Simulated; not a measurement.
# Li2Au2Sn2, PBE: a self-consistent calculation at fixed positions

Program: an electronic-structure code (development build), plane waves with its own PAW datasets. The cell matches entry 7209391 of the Crystallography Open Database, at 0.991 times its volume per atom.

## Input

Lengths are in Å, energies in eV and positions fractional. Keys for the starting density, mixing and convergence are left out.

```yaml
crystal:
  lattice:
    - [2.32867, 4.033373, 0.0]
    - [-2.32867, 4.033373, 0.0]
    - [0.0, 0.0, 6.019603]
  atoms:
    - { symbol: Li, position: [0.0, 0.0, 0.0] }
    - { symbol: Li, position: [0.0, 0.0, 0.5] }
    - { symbol: Au, position: [0.3333, 0.3334, 0.25] }
    - { symbol: Au, position: [0.6666, 0.6667, 0.75] }
    - { symbol: Sn, position: [0.6667, 0.6666, 0.25] }
    - { symbol: Sn, position: [0.3334, 0.3333, 0.75] }
kpoints:
  mp_grid: { grid: [5, 5, 3], shift: [0.0, 0.0, 0.0] }
magnetization:
  spin_polarized: false
scf:
  occupations: { method: fermi_dirac }
  lower_state_search: "off"
hamiltonian:
  pseudopotentials: { kind: paw }
  xc: pbe
basis:
  ecutwfc: 420
```

## Result

- Free energy: -38758.9232 eV per cell, -6459.8205 eV per atom (its zero depends on the PAW datasets)
- Energy extrapolated to zero smearing: -38758.8979 eV per cell
- Valence electrons: 72
- k-points at the start of the run: 18
- Spin: not polarised

Electrons near each atom are the smooth valence density's integral over a sphere (radii in Å: Li 1.40, Au 1.40, Sn 1.40). The spheres may overlap, only waves up to 11 Å⁻¹ are summed, and the values aren't ionic charges.

| Atom | Electrons |
|---|---|
| Li 1 | 2.64 |
| Li 2 | 2.64 |
| Au 3 | 17.96 |
| Au 4 | 17.96 |
| Sn 5 | 12.33 |
| Sn 6 | 12.33 |

Long-wave Fourier components of the smooth valence density, as its integral over the cell times exp(-iG·r), in electrons:

| h k l | d, Å | Re | Im |
|---|---|---|---|
| 0 1 0 | 4.033 | -20.1 | 0.00 |
| 1 0 0 | 4.033 | -20.1 | 0.00 |
| 1 1 0 | 4.033 | -20.1 | 0.00 |
| 0 1 1 | 3.351 | -6.78 | 0.01 |
| 0 1 -1 | 3.351 | 6.78 | -0.01 |
| 1 0 1 | 3.351 | -6.78 | -0.01 |
| 1 0 -1 | 3.351 | 6.78 | 0.01 |
| 1 1 1 | 3.351 | 6.78 | 0.00 |
| 1 1 -1 | 3.351 | -6.78 | 0.00 |
| 0 0 2 | 3.010 | -36.2 | 0.00 |
| 0 1 2 | 2.412 | 19.1 | 0.00 |
| 0 1 -2 | 2.412 | 19.1 | 0.00 |
| 1 0 2 | 2.412 | 19.1 | 0.00 |
| 1 0 -2 | 2.412 | 19.1 | 0.00 |

This state isn't known to be the ground state.
